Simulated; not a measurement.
# Tl4F4Ag4, a composed functional: a self-consistent calculation at fixed positions

Program: an electronic-structure code (development build), plane waves with its own PAW datasets. The cell is a known structure type with other elements put in, at an estimated volume. It was generated, and needn't be a real material.

## Input

Lengths are in Å, energies in eV and positions fractional. Keys for the starting density, mixing and convergence are left out.

```yaml
crystal:
  lattice:
    - [7.892519, 0.0, 0.0]
    - [0.0, 4.376318, 0.0]
    - [0.0, 0.0, 6.987323]
  atoms:
    - { symbol: Tl, position: [0.4899, 0.25, 0.3254] }
    - { symbol: Tl, position: [0.0101, 0.75, 0.8254] }
    - { symbol: Tl, position: [0.9899, 0.25, 0.1746] }
    - { symbol: Tl, position: [0.5101, 0.75, 0.6746] }
    - { symbol: F, position: [0.3141, 0.25, 0.8933] }
    - { symbol: F, position: [0.1859, 0.75, 0.3933] }
    - { symbol: F, position: [0.8141, 0.25, 0.6067] }
    - { symbol: F, position: [0.6859, 0.75, 0.1067] }
    - { symbol: Ag, position: [0.1613, 0.25, 0.5794] }
    - { symbol: Ag, position: [0.3387, 0.75, 0.0794] }
    - { symbol: Ag, position: [0.6613, 0.25, 0.9206] }
    - { symbol: Ag, position: [0.8387, 0.75, 0.4206] }
kpoints:
  mp_grid: { grid: [3, 4, 3], shift: [0.5, 0.5, 0.5] }
magnetization:
  spin_polarized: false
scf:
  occupations: { method: fermi_dirac }
  lower_state_search: "off"
hamiltonian:
  pseudopotentials: { kind: paw }
  xc: { exchange: { slater: 0.19, pbe: 0.81 }, correlation: pbesol }
basis:
  ecutwfc: 420
```

## Result

- Free energy: -79017.2206 eV per cell, -6584.7684 eV per atom (its zero depends on the PAW datasets)
- Energy extrapolated to zero smearing: -79017.1594 eV per cell
- Valence electrons: 156
- k-points at the start of the run: 8
- Spin: not polarised

Electrons near each atom are the smooth valence density's integral over a sphere (radii in Å: Tl 1.40, F 0.96, Ag 1.40). The spheres may overlap, only waves up to 11 Å⁻¹ are summed, and the values aren't ionic charges.

| Atom | Electrons |
|---|---|
| Tl 1 | 11.19 |
| Tl 2 | 11.19 |
| Tl 3 | 11.19 |
| Tl 4 | 11.19 |
| F 5 | 6.59 |
| F 6 | 6.59 |
| F 7 | 6.59 |
| F 8 | 6.59 |
| Ag 9 | 17.85 |
| Ag 10 | 17.85 |
| Ag 11 | 17.85 |
| Ag 12 | 17.85 |

Long-wave Fourier components of the smooth valence density, as its integral over the cell times exp(-iG·r), in electrons:

| h k l | d, Å | Re | Im |
|---|---|---|---|
| 1 0 1 | 5.232 | -19.8 | 0.00 |
| 1 0 -1 | 5.232 | -19.8 | 0.00 |
| 2 0 0 | 3.946 | -8.34 | 0.00 |
| 0 1 1 | 3.709 | 12.7 | 0.00 |
| 0 1 -1 | 3.709 | -12.7 | 0.00 |
| 0 0 2 | 3.494 | 17.1 | 0.00 |
| 2 0 1 | 3.436 | 16.8 | 0.00 |
| 2 0 -1 | 3.436 | -16.8 | 0.00 |
| 1 1 1 | 3.357 | 24.7 | 0.00 |
| 1 1 -1 | 3.357 | 24.7 | 0.00 |
| 1 -1 1 | 3.357 | -24.7 | 0.00 |
| 1 -1 -1 | 3.357 | -24.7 | 0.00 |
| 1 0 2 | 3.195 | -15.8 | 0.00 |
| 1 0 -2 | 3.195 | 15.8 | 0.00 |

This state isn't known to be the ground state.
